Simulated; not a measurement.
# Se6Br2Sr2Bi4, PBE: a self-consistent calculation at fixed positions

Program: an electronic-structure code (development build), plane waves with its own PAW datasets. The cell is a known structure type with other elements put in, at an estimated volume. It was generated, and needn't be a real material.

## Input

Lengths are in Å, energies in eV and positions fractional. Keys for the starting density, mixing and convergence are left out.

```yaml
crystal:
  lattice:
    - [8.13574, 0.0, 0.0]
    - [0.0, 4.190103, 0.0]
    - [-2.781209, 0.0, 11.01546]
  atoms:
    - { symbol: Se, position: [0.04734, 0.25, 0.1522] }
    - { symbol: Se, position: [0.95266, 0.75, 0.8478] }
    - { symbol: Se, position: [0.20156, 0.25, 0.66381] }
    - { symbol: Se, position: [0.79844, 0.75, 0.33619] }
    - { symbol: Br, position: [0.5955, 0.25, 0.8998] }
    - { symbol: Br, position: [0.4045, 0.75, 0.1002] }
    - { symbol: Sr, position: [0.04709, 0.25, 0.41366] }
    - { symbol: Sr, position: [0.95291, 0.75, 0.58634] }
    - { symbol: Se, position: [0.69322, 0.25, 0.587] }
    - { symbol: Se, position: [0.30678, 0.75, 0.413] }
    - { symbol: Bi, position: [0.53023, 0.25, 0.3434] }
    - { symbol: Bi, position: [0.46977, 0.75, 0.6566] }
    - { symbol: Bi, position: [0.18924, 0.25, 0.93262] }
    - { symbol: Bi, position: [0.81076, 0.75, 0.06738] }
kpoints:
  mp_grid: { grid: [3, 4, 2], shift: [0.0, 0.0, 0.5] }
magnetization:
  spin_polarized: false
scf:
  occupations: { method: methfessel_paxton, width: 0.2336 }
  lower_state_search: "off"
hamiltonian:
  pseudopotentials: { kind: paw }
  xc: pbe
basis:
  ecutwfc: 420
```

## Result

- Free energy: -95063.6194 eV per cell, -6790.2585 eV per atom (its zero depends on the PAW datasets)
- Energy extrapolated to zero smearing: -95063.6181 eV per cell
- Valence electrons: 190
- k-points at the start of the run: 9
- Spin: not polarised

Electrons near each atom are the smooth valence density's integral over a sphere (radii in Å: Se 1.40, Br 1.40, Sr 1.40, Bi 1.40). The spheres may overlap, only waves up to 11 Å⁻¹ are summed, and the values aren't ionic charges.

| Atom | Electrons |
|---|---|
| Se 1 | 14.99 |
| Se 2 | 14.99 |
| Se 3 | 15.15 |
| Se 4 | 15.15 |
| Br 5 | 6.06 |
| Br 6 | 6.06 |
| Sr 7 | 8.22 |
| Sr 8 | 8.22 |
| Se 9 | 15.06 |
| Se 10 | 15.06 |
| Bi 11 | 12.64 |
| Bi 12 | 12.64 |
| Bi 13 | 12.62 |
| Bi 14 | 12.62 |

Long-wave Fourier components of the smooth valence density, as its integral over the cell times exp(-iG·r), in electrons:

| h k l | d, Å | Re | Im |
|---|---|---|---|
| 0 0 1 | 11.015 | -19.6 | 0.00 |
| 1 0 0 | 7.888 | 17.3 | 0.00 |
| 1 0 -1 | 7.317 | 11.7 | 0.00 |
| 1 0 1 | 5.779 | 30.9 | 0.00 |
| 0 0 2 | 5.508 | 7.22 | 0.00 |
| 1 0 -2 | 5.146 | -1.07 | 0.00 |
| 1 0 2 | 4.072 | 1.68 | 0.00 |
| 2 0 -1 | 4.040 | -0.65 | 0.00 |
| 2 0 0 | 3.944 | -1.68 | 0.00 |
| 0 1 1 | 3.916 | 4.55 | 0.00 |
| 0 1 -1 | 3.916 | -4.55 | 0.00 |
| 1 1 0 | 3.700 | -20.6 | 0.00 |
| 1 -1 0 | 3.700 | 20.6 | 0.00 |
| 1 0 -3 | 3.693 | -15.7 | 0.00 |

This state isn't known to be the ground state.
